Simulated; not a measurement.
# Nb2Ag2Cl4, PBEsol with spin-orbit coupling: a self-consistent calculation at fixed positions

Program: an electronic-structure code (development build), plane waves with its own PAW datasets. The cell is a known structure type with other elements put in, at an estimated volume. It was generated, and needn't be a real material.

## Input

Lengths are in Å, energies in eV and positions fractional. Keys for the starting density, mixing and convergence are left out.

```yaml
crystal:
  lattice:
    - [0.0, 3.97098713, 0.0]
    - [8.63314553, -1.98549307, 0.0]
    - [0.0, 0.0, -5.16140585]
  atoms:
    - { symbol: Nb, position: [0.583, 0.166, 0.75], spin: 1, spin_axis: [0.0, 0.0, -1.0] }
    - { symbol: Nb, position: [0.417, 0.834, 0.25], spin: -1, spin_axis: [0.0, 0.0, -1.0] }
    - { symbol: Ag, position: [0.2, 0.4, 0.25] }
    - { symbol: Ag, position: [0.8, 0.6, 0.75] }
    - { symbol: Cl, position: [0.929, 0.858, 0.75] }
    - { symbol: Cl, position: [0.071, 0.142, 0.25] }
    - { symbol: Cl, position: [0.22, 0.44, 0.75] }
    - { symbol: Cl, position: [0.78, 0.56, 0.25] }
kpoints:
  mp_grid: { grid: [5, 2, 4], shift: [0.5, 0.0, 0.5] }
magnetization:
  noncollinear: true
  spin_orbit: true
scf:
  occupations: { method: cold, width: 0.1196 }
hamiltonian:
  pseudopotentials: { kind: paw_fr }
  xc: pbesol
basis:
  ecutwfc: 420
```

## Result

- Free energy: -28279.4794 eV per cell, -3534.9349 eV per atom (its zero depends on the PAW datasets)
- Energy extrapolated to zero smearing: -28279.4771 eV per cell
- Valence electrons: 92
- k-points at the start of the run: 20
- Spin: spinor wavefunctions
- Total spin moment of the cell: about (0.0, 0.0, 0.0) μB

Electrons near each atom are the smooth valence density's integral over a sphere (radii in Å: Nb 1.40, Ag 1.40, Cl 1.28). The spheres may overlap, only waves up to 11 Å⁻¹ are summed, and the values aren't ionic charges. The spin moments are the program's own, under a smooth weight round each atom that overlaps its neighbours', so an atom can show some of a neighbour's spin and they needn't add up to the total.

| Atom | Electrons | Spin moment (x, y, z), μB |
|---|---|---|
| Nb 1 | 10.95 | 0.00, 0.00, -2.01 |
| Nb 2 | 10.95 | 0.00, 0.00, 2.01 |
| Ag 3 | 18.33 | 0.00, 0.00, -0.01 |
| Ag 4 | 18.33 | 0.00, 0.00, 0.01 |
| Cl 5 | 6.24 | 0.00, 0.00, 0.01 |
| Cl 6 | 6.24 | 0.00, 0.00, -0.01 |
| Cl 7 | 6.34 | 0.00, 0.00, -0.02 |
| Cl 8 | 6.34 | 0.00, 0.00, 0.02 |

Long-wave Fourier components of the smooth valence density, as its integral over the cell times exp(-iG·r), in electrons:

| h k l | d, Å | Re | Im |
|---|---|---|---|
| 0 1 0 | 8.633 | -21.0 | 0.00 |
| 0 1 1 | 4.430 | -6.43 | 0.00 |
| 0 1 -1 | 4.430 | 6.43 | 0.00 |
| 0 2 0 | 4.317 | 5.69 | 0.00 |
| 1 0 0 | 3.870 | 4.26 | 0.00 |
| 1 -1 0 | 3.870 | 4.25 | 0.00 |
| 0 2 1 | 3.311 | 25.5 | 0.00 |
| 0 2 -1 | 3.311 | -25.5 | 0.00 |
| 1 1 0 | 3.268 | -24.2 | 0.00 |
| 1 -2 0 | 3.268 | -24.2 | 0.00 |
| 1 0 1 | 3.096 | -27.6 | 0.00 |
| 1 0 -1 | 3.096 | 27.6 | 0.00 |
| 1 -1 1 | 3.096 | 27.6 | 0.00 |
| 1 -1 -1 | 3.096 | -27.6 | 0.00 |

This state isn't known to be the ground state.
